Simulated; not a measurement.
# PC2NH8, a composed functional: a self-consistent calculation at fixed positions

Program: an electronic-structure code (development build), plane waves with its own PAW datasets. The system is an isolated atom, molecule or cluster in a periodic box.

## Input

Lengths are in Å, energies in eV and positions fractional. Keys for the starting density, mixing and convergence are left out.

```yaml
crystal:
  lattice:
    - [12.472181, 0.0, 0.0]
    - [0.0, 12.176991, 0.0]
    - [0.0, 0.0, 12.311853]
  atoms:
    - { symbol: P, position: [0.562782516, 0.590355336, 0.482079713] }
    - { symbol: C, position: [0.458433057, 0.48996696, 0.516190941] }
    - { symbol: C, position: [0.409554397, 0.447913912, 0.404657076] }
    - { symbol: "N", position: [0.504030497, 0.392007165, 0.575113274] }
    - { symbol: H, position: [0.567505561, 0.636550038, 0.595677131] }
    - { symbol: H, position: [0.645152132, 0.519417503, 0.494094645] }
    - { symbol: H, position: [0.394292856, 0.52054862, 0.560864872] }
    - { symbol: H, position: [0.374640525, 0.522259684, 0.367308142] }
    - { symbol: H, position: [0.354847868, 0.384548572, 0.414536713] }
    - { symbol: H, position: [0.472473947, 0.4167911, 0.359468795] }
    - { symbol: H, position: [0.567435846, 0.363449962, 0.523307709] }
    - { symbol: H, position: [0.541879836, 0.420794509, 0.640531205] }
kpoints:
  mp_grid: { grid: [1, 1, 1], shift: [0, 0, 0] }
magnetization:
  spin_polarized: false
scf:
  occupations: { method: gaussian, width: 0.0642 }
hamiltonian:
  pseudopotentials: { kind: paw }
  xc: { exchange: pbe, correlation: pbe, exx: { coeff: 0.097 } }
basis:
  ecutwfc: 420
```

## Result

- Free energy: -1769.5517 eV per cell, -147.4626 eV per atom (its zero depends on the PAW datasets)
- Valence electrons: 26
- k-points at the start of the run: 1
- Spin: not polarised

Electrons near each atom are the smooth valence density's integral over a sphere (radii in Å: P 1.39, C 1.06, N 1.02, H 0.66). The spheres may overlap, only waves up to 11 Å⁻¹ are summed, and the values aren't ionic charges.

| Atom | Electrons |
|---|---|
| P 1 | 5.15 |
| C 2 | 4.56 |
| C 3 | 4.68 |
| N 4 | 5.38 |
| H 5 | 0.69 |
| H 6 | 0.80 |
| H 7 | 0.95 |
| H 8 | 0.86 |
| H 9 | 0.94 |
| H 10 | 0.96 |
| H 11 | 0.88 |
| H 12 | 1.01 |

Long-wave Fourier components of the smooth valence density, as its integral over the cell times exp(-iG·r), in electrons:

| h k l | d, Å | Re | Im |
|---|---|---|---|
| 1 0 0 | 12.472 | -22.6 | -1.61 |
| 0 0 1 | 12.312 | -22.4 | -0.31 |
| 0 1 0 | 12.177 | -21.8 | -3.23 |
| 1 0 1 | 8.762 | 17.4 | 0.66 |
| 1 0 -1 | 8.762 | 21.6 | 1.35 |
| 1 1 0 | 8.713 | 16.8 | 4.93 |
| 1 -1 0 | 8.713 | 20.9 | -1.21 |
| 0 1 1 | 8.658 | 19.3 | 3.14 |
| 0 1 -1 | 8.658 | 18.3 | 1.77 |
| 1 1 1 | 7.112 | -13.4 | -3.01 |
| 1 1 -1 | 7.112 | -15.6 | -4.23 |
| 1 -1 1 | 7.112 | -15.6 | 0.29 |
| 1 -1 -1 | 7.112 | -20.6 | 1.88 |
| 2 0 0 | 6.236 | 14.6 | 2.34 |

This state isn't known to be the ground state.
